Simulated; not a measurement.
# Ga2As2Li2, r2SCAN: a self-consistent calculation at fixed positions

Program: an electronic-structure code (development build), plane waves with its own PAW datasets. The cell is a known structure type with other elements put in, then strained and with its atoms displaced. It was generated, and needn't be a real material.

## Input

Lengths are in Å, energies in eV and positions fractional. Keys for the starting density, mixing and convergence are left out.

```yaml
crystal:
  lattice:
    - [4.356046, -0.026805, -0.016116]
    - [-2.201237, 3.704472, 0.075814]
    - [-0.026184, 0.12711, 6.951119]
  atoms:
    - { symbol: Ga, position: [0.318729, 0.696615, 0.071963] }
    - { symbol: Ga, position: [0.646473, 0.327792, 0.576333] }
    - { symbol: As, position: [0.331221, 0.683121, 0.440748] }
    - { symbol: As, position: [0.664206, 0.349675, 0.932978] }
    - { symbol: Li, position: [0.982418, 0.008807, 0.240943] }
    - { symbol: Li, position: [0.014008, 0.027178, 0.754273] }
kpoints:
  mp_grid: { grid: [5, 5, 3], shift: [0.5, 0.5, 0.0] }
magnetization:
  spin_polarized: false
scf:
  occupations: { method: gaussian, width: 0.0916 }
  lower_state_search: "off"
hamiltonian:
  pseudopotentials: { kind: paw }
  xc: r2scan
basis:
  ecutwfc: 500
```

## Result

- Free energy: -17721.3904 eV per cell, -2953.5651 eV per atom (its zero depends on the PAW datasets)
- Energy extrapolated to zero smearing: -17721.3814 eV per cell
- Valence electrons: 62
- k-points at the start of the run: 38
- Spin: not polarised

Electrons near each atom are the smooth valence density's integral over a sphere (radii in Å: Ga 1.40, As 1.40, Li 1.40). The spheres may overlap, only waves up to 11 Å⁻¹ are summed, and the values aren't ionic charges.

| Atom | Electrons |
|---|---|
| Ga 1 | 12.04 |
| Ga 2 | 12.05 |
| As 3 | 14.10 |
| As 4 | 14.13 |
| Li 5 | 2.55 |
| Li 6 | 2.61 |

Long-wave Fourier components of the smooth valence density, as its integral over the cell times exp(-iG·r), in electrons:

| h k l | d, Å | Re | Im |
|---|---|---|---|
| 0 0 1 | 6.947 | 0.12 | 0.92 |
| 1 -1 0 | 3.771 | -18.9 | -3.00 |
| 1 0 0 | 3.731 | -17.7 | -1.27 |
| 0 1 0 | 3.689 | -15.3 | 1.32 |
| 0 0 2 | 3.474 | 23.1 | -0.09 |
| 1 -1 -1 | 3.349 | -14.7 | -5.17 |
| 0 1 1 | 3.309 | 14.8 | -3.14 |
| 1 0 1 | 3.304 | -12.5 | 1.30 |
| 1 -1 1 | 3.280 | 13.8 | -1.52 |
| 1 0 -1 | 3.270 | 15.5 | 3.77 |
| 0 1 -1 | 3.210 | -15.3 | 0.26 |
| 1 -1 -2 | 2.587 | -15.0 | -2.54 |
| 0 1 2 | 2.576 | -13.4 | 1.04 |
| 1 0 2 | 2.558 | -15.5 | -1.17 |

This state isn't known to be the ground state.
